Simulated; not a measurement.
# Si2Mg4O8, PBE: a self-consistent calculation at fixed positions

Program: an electronic-structure code (development build), plane waves with its own PAW datasets. The cell is disordered. It was generated, and needn't be a real material.

## Input

Lengths are in Å, energies in eV and positions fractional. Keys for the starting density, mixing and convergence are left out.

```yaml
crystal:
  lattice:
    - [5.43748, 0.946565, 0.52418]
    - [0.0776, 4.80687, -0.486367]
    - [-0.749861, -0.460746, 5.335286]
  atoms:
    - { symbol: Si, position: [0.155508, 0.163051, 0.984549] }
    - { symbol: Si, position: [0.807358, 0.121878, 0.17512] }
    - { symbol: Mg, position: [0.432815, 0.47034, 0.303374] }
    - { symbol: Mg, position: [0.553948, 0.289042, 0.795788] }
    - { symbol: Mg, position: [0.083871, 0.356558, 0.580166] }
    - { symbol: Mg, position: [0.85206, 0.605155, 0.145769] }
    - { symbol: O, position: [0.392382, 0.92998, 0.567552] }
    - { symbol: O, position: [0.057286, 0.916145, 0.390723] }
    - { symbol: O, position: [0.146956, 0.782255, 0.772854] }
    - { symbol: O, position: [0.653335, 0.979904, 0.44048] }
    - { symbol: O, position: [0.213625, 0.55377, 0.974025] }
    - { symbol: O, position: [0.756784, 0.869378, 0.851337] }
    - { symbol: O, position: [0.616801, 0.657816, 0.637617] }
    - { symbol: O, position: [0.406316, 0.822483, 0.038494] }
kpoints:
  mp_grid: { grid: [4, 4, 4], shift: [0.0, 0.5, 0.0] }
magnetization:
  spin_polarized: false
scf:
  occupations: { method: fermi_dirac }
  lower_state_search: "off"
hamiltonian:
  pseudopotentials: { kind: paw }
  xc: pbe
basis:
  ecutwfc: 420
```

## Result

- Free energy: -13485.3155 eV per cell, -963.2368 eV per atom (its zero depends on the PAW datasets)
- Energy extrapolated to zero smearing: -13485.2326 eV per cell
- Valence electrons: 96
- k-points at the start of the run: 32
- Spin: not polarised

Electrons near each atom are the smooth valence density's integral over a sphere (radii in Å: Si 1.40, Mg 1.40, O 0.95). The spheres may overlap, only waves up to 11 Å⁻¹ are summed, and the values aren't ionic charges.

| Atom | Electrons |
|---|---|
| Si 1 | 3.94 |
| Si 2 | 4.11 |
| Mg 3 | 9.32 |
| Mg 4 | 9.34 |
| Mg 5 | 9.19 |
| Mg 6 | 9.45 |
| O 7 | 5.45 |
| O 8 | 5.54 |
| O 9 | 5.52 |
| O 10 | 5.56 |
| O 11 | 5.66 |
| O 12 | 5.59 |
| O 13 | 5.55 |
| O 14 | 5.53 |

Long-wave Fourier components of the smooth valence density, as the integral over the cell of the density times exp(-iG·r), in electrons:

| h k l | d, Å | Re | Im |
|---|---|---|---|
| 1 0 0 | 5.456 | -7.00 | -2.13 |
| 0 0 1 | 5.311 | -1.97 | 5.47 |
| 0 1 0 | 4.679 | -5.31 | 10.8 |
| 1 1 0 | 3.891 | -2.23 | 5.99 |
| 0 1 -1 | 3.872 | -9.15 | 1.44 |
| 1 0 -1 | 3.855 | -1.17 | 4.83 |
| 1 0 1 | 3.758 | 2.92 | -1.60 |
| 1 1 -1 | 3.423 | 3.41 | 8.21 |
| 1 -1 0 | 3.288 | 1.20 | 1.88 |
| 0 1 1 | 3.235 | -3.68 | 10.7 |
| 1 -1 1 | 2.946 | -4.61 | -12.3 |
| 1 1 1 | 2.915 | 0.54 | 3.61 |
| 2 0 0 | 2.728 | 6.19 | -7.04 |
| 1 -1 -1 | 2.667 | -3.84 | 0.10 |

This state isn't known to be the ground state.
